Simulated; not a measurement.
# Ba2Co2S4, PBE: a self-consistent calculation at fixed positions

Program: an electronic-structure code (development build), plane waves with its own PAW datasets. The cell is disordered. It was generated, and needn't be a real material.

## Input

Lengths are in Å, energies in eV and positions fractional. Keys for the starting density, mixing and convergence are left out.

```yaml
crystal:
  lattice:
    - [6.401706, 0.328372, -0.213842]
    - [-0.613034, 5.552976, 0.393917]
    - [1.024915, 0.66379, 5.232927]
  atoms:
    - { symbol: Ba, position: [0.727926, 0.990958, 0.706214] }
    - { symbol: Ba, position: [0.655977, 0.426947, 0.161575] }
    - { symbol: Co, position: [0.373897, 0.873067, 0.209393] }
    - { symbol: Co, position: [0.970961, 0.88828, 0.175664] }
    - { symbol: S, position: [0.421312, 0.524433, 0.709504] }
    - { symbol: S, position: [0.04023, 0.407216, 0.745768] }
    - { symbol: S, position: [0.174447, 0.821103, 0.658402] }
    - { symbol: S, position: [0.208348, 0.274188, 0.098109] }
kpoints:
  mp_grid: { grid: [3, 4, 4], shift: [0.0, 0.5, 0.5] }
magnetization:
  spin_polarized: false
scf:
  occupations: { method: fermi_dirac }
  lower_state_search: "off"
hamiltonian:
  pseudopotentials: { kind: paw }
  xc: pbe
basis:
  ecutwfc: 420
```

## Result

- Free energy: -25756.5156 eV per cell, -3219.5644 eV per atom (its zero depends on the PAW datasets)
- Energy extrapolated to zero smearing: -25756.3318 eV per cell
- Valence electrons: 78
- k-points at the start of the run: 24
- Spin: not polarised

Electrons near each atom are the smooth valence density's integral over a sphere (radii in Å: Ba 1.40, Co 1.39, S 1.32). The spheres may overlap, only waves up to 11 Å⁻¹ are summed, and the values aren't ionic charges.

| Atom | Electrons |
|---|---|
| Ba 1 | 7.45 |
| Ba 2 | 7.45 |
| Co 3 | 16.20 |
| Co 4 | 16.19 |
| S 5 | 5.32 |
| S 6 | 5.29 |
| S 7 | 5.21 |
| S 8 | 5.22 |

Long-wave Fourier components of the smooth valence density, as its integral over the cell times exp(-iG·r), in electrons:

| h k l | d, Å | Re | Im |
|---|---|---|---|
| 1 0 0 | 6.300 | 3.17 | -7.44 |
| 0 1 0 | 5.496 | 16.0 | 16.0 |
| 0 0 1 | 5.211 | 12.4 | -17.5 |
| 1 0 1 | 4.419 | -2.47 | -0.61 |
| 1 -1 0 | 4.343 | 0.31 | -3.22 |
| 0 1 1 | 4.183 | 15.5 | -15.2 |
| 1 1 0 | 3.966 | 12.7 | -1.04 |
| 1 0 -1 | 3.705 | 8.41 | -1.11 |
| 1 1 1 | 3.608 | -9.02 | -9.17 |
| 0 1 -1 | 3.477 | -8.74 | 16.3 |
| 1 -1 -1 | 3.373 | 19.3 | -3.44 |
| 1 -1 1 | 3.300 | -9.45 | -5.35 |
| 2 0 0 | 3.150 | 6.97 | 10.4 |
| 2 0 1 | 2.936 | 18.3 | -5.08 |

This state isn't known to be the ground state.
